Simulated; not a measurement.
# MnO3Ba, r2SCAN +U: a self-consistent calculation at fixed positions

Program: an electronic-structure code (development build), plane waves with its own PAW datasets. The cell is a known structure type with other elements put in, at an estimated volume. It was generated, and needn't be a real material.

## Input

Lengths are in Å, energies in eV and positions fractional. Keys for the starting density, mixing and convergence are left out.

```yaml
crystal:
  lattice:
    - [3.82136213, 0.0, 0.0]
    - [0.0, 3.82136213, 0.0]
    - [0.0, 0.0, 3.82136213]
  atoms:
    - { symbol: Mn, position: [0.0, 0.0, 0.0], spin: 3.0 }
    - { symbol: O, position: [0.5, 0.0, 0.0] }
    - { symbol: O, position: [0.0, 0.5, 0.0] }
    - { symbol: O, position: [0.0, 0.0, 0.5] }
    - { symbol: Ba, position: [0.5, 0.5, 0.5] }
kpoints:
  mp_grid: { grid: [5, 5, 5], shift: [0.5, 0.5, 0.5] }
magnetization:
  spin_polarized: true
scf:
  occupations: { method: gaussian, width: 0.0198 }
hamiltonian:
  pseudopotentials: { kind: paw }
  xc: r2scan
  hubbard:
    projectors: all-electron-ortho-atomic
    sites: [{ species: Mn, l: d, u_eff: 1.8 }]
basis:
  ecutwfc: 500
```

## Result

- Free energy: -11577.3149 eV per cell, -2315.4630 eV per atom (its zero depends on the PAW datasets)
- Energy extrapolated to zero smearing: -11577.3149 eV per cell
- Valence electrons: 43
- k-points at the start of the run: 10
- Spin: collinear
- Total spin moment of the cell: about 3.0 μB

Electrons near each atom are the smooth valence density's integral over a sphere (radii in Å: Mn 1.40, O 0.95, Ba 1.40). The spheres may overlap, only waves up to 11 Å⁻¹ are summed, and the values aren't ionic charges. The spin moments are the program's own, from other spheres that don't overlap.

| Atom | Electrons | Spin moment, μB |
|---|---|---|
| Mn 1 | 15.64 | 2.62 |
| O 2 | 5.78 | 0.01 |
| O 3 | 5.78 | 0.01 |
| O 4 | 5.78 | 0.01 |
| Ba 5 | 7.54 | 0.01 |

Eigenvalues of the Hubbard occupation matrices (spin up; spin down):

- Mn 1 3d: 0.48 0.48 0.99 0.99 0.99; 0.16 0.16 0.16 0.29 0.29

Long-wave Fourier components of the smooth valence density, as its integral over the cell times exp(-iG·r), in electrons:

| h k l | d, Å | Re | Im |
|---|---|---|---|
| 0 0 1 | 3.821 | 11.5 | 0.00 |
| 0 1 0 | 3.821 | 11.5 | 0.00 |
| 1 0 0 | 3.821 | 11.5 | 0.00 |
| 0 1 1 | 2.702 | 8.04 | 0.00 |
| 0 1 -1 | 2.702 | 8.04 | 0.00 |
| 1 0 1 | 2.702 | 8.04 | 0.00 |
| 1 0 -1 | 2.702 | 8.04 | 0.00 |
| 1 1 0 | 2.702 | 8.04 | 0.00 |
| 1 -1 0 | 2.702 | 8.04 | 0.00 |
| 1 1 1 | 2.206 | -3.75 | 0.00 |
| 1 1 -1 | 2.206 | -3.75 | 0.00 |
| 1 -1 1 | 2.206 | -3.75 | 0.00 |
| 1 -1 -1 | 2.206 | -3.75 | 0.00 |
| 0 0 2 | 1.911 | 16.3 | 0.00 |

This state isn't known to be the ground state.
